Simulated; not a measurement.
# GdSi6, a composed functional: a self-consistent calculation at fixed positions

Program: an electronic-structure code (development build), plane waves with its own PAW datasets. The cell is a known structure type with other elements put in, then strained and with its atoms displaced. It was generated, and needn't be a real material.

## Input

Lengths are in Å, energies in eV and positions fractional. Keys for the starting density, mixing and convergence are left out.

```yaml
crystal:
  lattice:
    - [5.025326, 0.078649, 0.080397]
    - [0.078649, 4.993348, -0.107154]
    - [0.080397, -0.107154, 4.863703]
  atoms:
    - { symbol: Gd, position: [0.980681, 0.017963, 0.993417] }
    - { symbol: Si, position: [0.502262, 0.507818, 0.203701] }
    - { symbol: Si, position: [0.481697, 0.480809, 0.792241] }
    - { symbol: Si, position: [0.217701, 0.521089, 0.477848] }
    - { symbol: Si, position: [0.787381, 0.507706, 0.511791] }
    - { symbol: Si, position: [0.505545, 0.232589, 0.513442] }
    - { symbol: Si, position: [0.518387, 0.803417, 0.501135] }
kpoints:
  mp_grid: { grid: [4, 4, 4], shift: [0.5, 0.0, 0.5] }
magnetization:
  spin_polarized: false
scf:
  occupations: { method: fermi_dirac }
  lower_state_search: "off"
hamiltonian:
  pseudopotentials: { kind: paw }
  xc:
    exchange: { pbe: { weight: 1.0, kappa: 0.488, mu: 0.1467 } }
    correlation: pbesol
basis:
  ecutwfc: 420
```

## Result

- Free energy: -12971.6851 eV per cell, -1853.0979 eV per atom (its zero depends on the PAW datasets)
- Energy extrapolated to zero smearing: -12971.2085 eV per cell
- Valence electrons: 42
- k-points at the start of the run: 32
- Spin: not polarised

Electrons near each atom are the smooth valence density's integral over a sphere (radii in Å: Gd 1.40, Si 1.40). The spheres may overlap, only waves up to 11 Å⁻¹ are summed, and the values aren't ionic charges.

| Atom | Electrons |
|---|---|
| Gd 1 | 15.74 |
| Si 2 | 5.09 |
| Si 3 | 5.18 |
| Si 4 | 4.95 |
| Si 5 | 4.95 |
| Si 6 | 5.23 |
| Si 7 | 4.79 |

Long-wave Fourier components of the smooth valence density, as its integral over the cell times exp(-iG·r), in electrons:

| h k l | d, Å | Re | Im |
|---|---|---|---|
| 1 0 0 | 5.021 | 4.93 | 1.86 |
| 0 1 0 | 4.988 | 4.95 | -1.49 |
| 0 0 1 | 4.858 | 5.41 | 0.68 |
| 1 1 0 | 3.598 | 14.1 | 0.67 |
| 0 1 -1 | 3.560 | 13.1 | -2.21 |
| 1 0 1 | 3.552 | 13.4 | 1.46 |
| 1 -1 0 | 3.483 | 13.4 | 2.69 |
| 1 0 -1 | 3.434 | 13.5 | 0.84 |
| 0 1 1 | 3.406 | 13.7 | -0.94 |
| 1 -1 1 | 2.906 | 11.5 | 2.92 |
| 1 1 -1 | 2.902 | 11.6 | -0.39 |
| 1 1 1 | 2.880 | 11.1 | 0.39 |
| 1 -1 -1 | 2.761 | 10.1 | 1.91 |
| 2 0 0 | 2.511 | 10.2 | 2.14 |

This state isn't known to be the ground state.
